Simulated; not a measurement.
# Cu2FeSnS4, r2SCAN: a self-consistent calculation at fixed positions

Program: an electronic-structure code (development build), plane waves with its own PAW datasets. The cell is a slab in vacuum. It was generated, and needn't be a real material.

## Input

Lengths are in Å, energies in eV and positions fractional. Keys for the starting density, mixing and convergence are left out.

```yaml
crystal:
  lattice:
    - [6.748554, 0.0, 0.0]
    - [0.188496, -7.880531, 0.0]
    - [0.0, 0.0, 13.279603]
  atoms:
    - { symbol: Cu, position: [0.290003, 0.95189, 0.152911] }
    - { symbol: Cu, position: [0.279901, 0.443156, 0.147517] }
    - { symbol: Fe, position: [0.790897, 0.694959, 0.154598] }
    - { symbol: Sn, position: [0.776721, 0.172689, 0.133925] }
    - { symbol: S, position: [0.640702, 0.448769, 0.077138] }
    - { symbol: S, position: [0.124082, 0.673887, 0.104042] }
    - { symbol: S, position: [0.589104, 0.914334, 0.077168] }
    - { symbol: S, position: [0.142331, 0.171182, 0.074293] }
kpoints:
  mp_grid: { grid: [3, 3, 1], shift: [0.5, 0.5, 0.0] }
magnetization:
  spin_polarized: false
scf:
  occupations: { method: fermi_dirac }
  lower_state_search: "off"
hamiltonian:
  pseudopotentials: { kind: paw }
  xc: r2scan
basis:
  ecutwfc: 500
```

## Result

- Free energy: -27406.5750 eV per cell, -3425.8219 eV per atom (its zero depends on the PAW datasets)
- Energy extrapolated to zero smearing: -27406.4526 eV per cell
- Valence electrons: 92
- k-points at the start of the run: 5
- Spin: not polarised

Electrons near each atom are the smooth valence density's integral over a sphere (radii in Å: Cu 1.40, Fe 1.40, Sn 1.40, S 1.32). The spheres may overlap, only waves up to 11 Å⁻¹ are summed, and the values aren't ionic charges.

| Atom | Electrons |
|---|---|
| Cu 1 | 18.41 |
| Cu 2 | 18.30 |
| Fe 3 | 15.17 |
| Sn 4 | 12.12 |
| S 5 | 5.21 |
| S 6 | 5.29 |
| S 7 | 5.26 |
| S 8 | 5.23 |

Long-wave Fourier components of the smooth valence density, as the integral over the cell of the density times exp(-iG·r), in electrons:

| h k l | d, Å | Re | Im |
|---|---|---|---|
| 0 0 1 | 13.280 | 59.8 | -64.5 |
| 0 1 0 | 7.880 | 0.62 | 3.23 |
| 0 1 1 | 6.777 | 4.52 | 0.36 |
| 0 1 -1 | 6.777 | -3.45 | 0.61 |
| 1 0 0 | 6.747 | -2.59 | -9.61 |
| 0 0 2 | 6.640 | -7.50 | -77.0 |
| 1 0 1 | 6.015 | -10.4 | -3.54 |
| 1 0 -1 | 6.015 | 6.55 | -6.60 |
| 1 1 0 | 5.187 | -6.45 | -0.14 |
| 0 1 2 | 5.078 | 3.37 | -4.53 |
| 0 1 -2 | 5.078 | -2.43 | -4.39 |
| 1 -1 0 | 5.066 | 2.18 | -1.88 |
| 1 1 1 | 4.831 | -2.49 | 5.04 |
| 1 1 -1 | 4.831 | -3.92 | -5.80 |

This state isn't known to be the ground state. Spin polarisation was switched off, and a magnetic state may lie much lower.
